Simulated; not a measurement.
# Se4Eu2, r2SCAN: a self-consistent calculation at fixed positions

Program: an electronic-structure code (development build), plane waves with its own PAW datasets. The cell is a known structure type with other elements put in, at an estimated volume. It was generated, and needn't be a real material.

## Input

Lengths are in Å, energies in eV and positions fractional. Keys for the starting density, mixing and convergence are left out.

```yaml
crystal:
  lattice:
    - [4.226704, 0.0, 0.0]
    - [0.0, 4.226704, 0.0]
    - [0.0, 0.0, 8.636055]
  atoms:
    - { symbol: Se, position: [0.0, 0.0, 0.0], spin: 0.0 }
    - { symbol: Se, position: [0.5, 0.5, 0.0], spin: 0.0 }
    - { symbol: Se, position: [0.5, 0.0, 0.63], spin: 0.0 }
    - { symbol: Se, position: [0.0, 0.5, 0.37], spin: 0.0 }
    - { symbol: Eu, position: [0.5, 0.0, 0.27], spin: 7.0 }
    - { symbol: Eu, position: [0.0, 0.5, 0.73], spin: 7.0 }
kpoints:
  mp_grid: { grid: [4, 4, 2], shift: [0.0, 0.0, 0.5] }
magnetization:
  spin_polarized: true
scf:
  occupations: { method: fermi_dirac }
hamiltonian:
  pseudopotentials: { kind: paw }
  xc: r2scan
basis:
  ecutwfc: 500
```

## Result

- Free energy: -39482.2265 eV per cell, -6580.3711 eV per atom (its zero depends on the PAW datasets)
- Energy extrapolated to zero smearing: -39482.0966 eV per cell
- Valence electrons: 98
- k-points at the start of the run: 6
- Spin: collinear
- Total spin moment of the cell: about 12.7 μB

Electrons near each atom are the smooth valence density's integral over a sphere (radii in Å: Se 1.40, Eu 1.40). The spheres may overlap, only waves up to 11 Å⁻¹ are summed, and the values aren't ionic charges. The spin moments are the program's own, from other spheres that don't overlap.

| Atom | Electrons | Spin moment, μB |
|---|---|---|
| Se 1 | 14.87 | -0.04 |
| Se 2 | 14.87 | -0.04 |
| Se 3 | 15.06 | -0.20 |
| Se 4 | 15.06 | -0.20 |
| Eu 5 | 14.68 | 6.55 |
| Eu 6 | 14.68 | 6.55 |

Long-wave Fourier components of the smooth valence density, as the integral over the cell of the density times exp(-iG·r), in electrons:

| h k l | d, Å | Re | Im |
|---|---|---|---|
| 0 0 1 | 8.636 | 5.51 | 0.00 |
| 0 0 2 | 4.318 | 0.34 | 0.00 |
| 0 1 1 | 3.796 | 0.00 | -4.56 |
| 0 1 -1 | 3.796 | 0.00 | 4.56 |
| 1 0 1 | 3.796 | 0.00 | 4.56 |
| 1 0 -1 | 3.796 | 0.00 | -4.56 |
| 0 1 2 | 3.021 | 0.00 | -17.1 |
| 0 1 -2 | 3.021 | 0.00 | 17.1 |
| 1 0 2 | 3.021 | 0.00 | 17.1 |
| 1 0 -2 | 3.021 | 0.00 | -17.1 |
| 1 1 0 | 2.989 | -19.3 | 0.00 |
| 1 -1 0 | 2.989 | -19.3 | 0.00 |
| 0 0 3 | 2.879 | 44.1 | 0.00 |
| 1 1 1 | 2.824 | 37.5 | 0.00 |

This state isn't known to be the ground state.
